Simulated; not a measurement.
# Ru4Nd2, PBE: a self-consistent calculation at fixed positions

Program: an electronic-structure code (development build), plane waves with its own PAW datasets. The cell matches entry 1537792 of the Crystallography Open Database, at 1.040 times its volume per atom.

## Input

Lengths are in Å, energies in eV and positions fractional. Keys for the starting density, mixing and convergence are left out.

```yaml
crystal:
  lattice:
    - [0.0, 3.85689775, 3.85689775]
    - [3.85689775, 0.0, 3.85689775]
    - [3.85689775, 3.85689775, 0.0]
  atoms:
    - { symbol: Ru, position: [0.625, 0.625, 0.625] }
    - { symbol: Ru, position: [0.125, 0.625, 0.625] }
    - { symbol: Ru, position: [0.625, 0.625, 0.125] }
    - { symbol: Ru, position: [0.625, 0.125, 0.625] }
    - { symbol: Nd, position: [0.0, 0.0, 0.0] }
    - { symbol: Nd, position: [0.25, 0.25, 0.25] }
kpoints:
  mp_grid: { grid: [4, 4, 4], shift: [0.0, 0.0, 0.0] }
magnetization:
  spin_polarized: true
scf:
  occupations: { method: fermi_dirac }
hamiltonian:
  pseudopotentials: { kind: paw }
  xc: pbe
basis:
  ecutwfc: 420
```

## Result

- Free energy: -38177.5055 eV per cell, -6362.9176 eV per atom (its zero depends on the PAW datasets)
- Energy extrapolated to zero smearing: -38177.2854 eV per cell
- Valence electrons: 92
- k-points at the start of the run: 36 (the crystal's symmetry wasn't imposed)
- Spin: collinear
- Total spin moment of the cell: about 5.0 μB

Electrons near each atom are the smooth valence density's integral over a sphere (radii in Å: Ru 1.40, Nd 1.40). The spheres may overlap, only waves up to 11 Å⁻¹ are summed, and the values aren't ionic charges. The spin moments are the program's own, from other spheres that don't overlap.

| Atom | Electrons | Spin moment, μB |
|---|---|---|
| Ru 1 | 15.12 | -0.41 |
| Ru 2 | 15.12 | -0.41 |
| Ru 3 | 15.12 | -0.41 |
| Ru 4 | 15.12 | -0.37 |
| Nd 5 | 11.64 | 3.15 |
| Nd 6 | 11.64 | 3.15 |

Long-wave Fourier components of the smooth valence density, as its integral over the cell times exp(-iG·r), in electrons:

| h k l | d, Å | Re | Im |
|---|---|---|---|
| 0 0 1 | 4.454 | -8.19 | 8.19 |
| 0 1 0 | 4.454 | -8.18 | 8.18 |
| 1 0 0 | 4.454 | -8.19 | 8.19 |
| 1 1 1 | 4.454 | -8.19 | -8.19 |
| 0 1 -1 | 2.727 | 11.4 | 0.00 |
| 1 0 -1 | 2.727 | 11.4 | 0.00 |
| 1 1 2 | 2.727 | 11.4 | 0.00 |
| 1 2 1 | 2.727 | 11.4 | 0.00 |
| 1 -1 0 | 2.727 | 11.4 | 0.00 |
| 2 1 1 | 2.727 | 11.4 | 0.00 |
| 0 1 2 | 2.326 | 14.7 | 14.7 |
| 0 2 1 | 2.326 | 14.7 | 14.7 |
| 1 0 2 | 2.326 | 14.7 | 14.7 |
| 1 1 -1 | 2.326 | 14.7 | -14.7 |

This state isn't known to be the ground state. An open f shell has many self-consistent states, and a run often ends in a higher one.
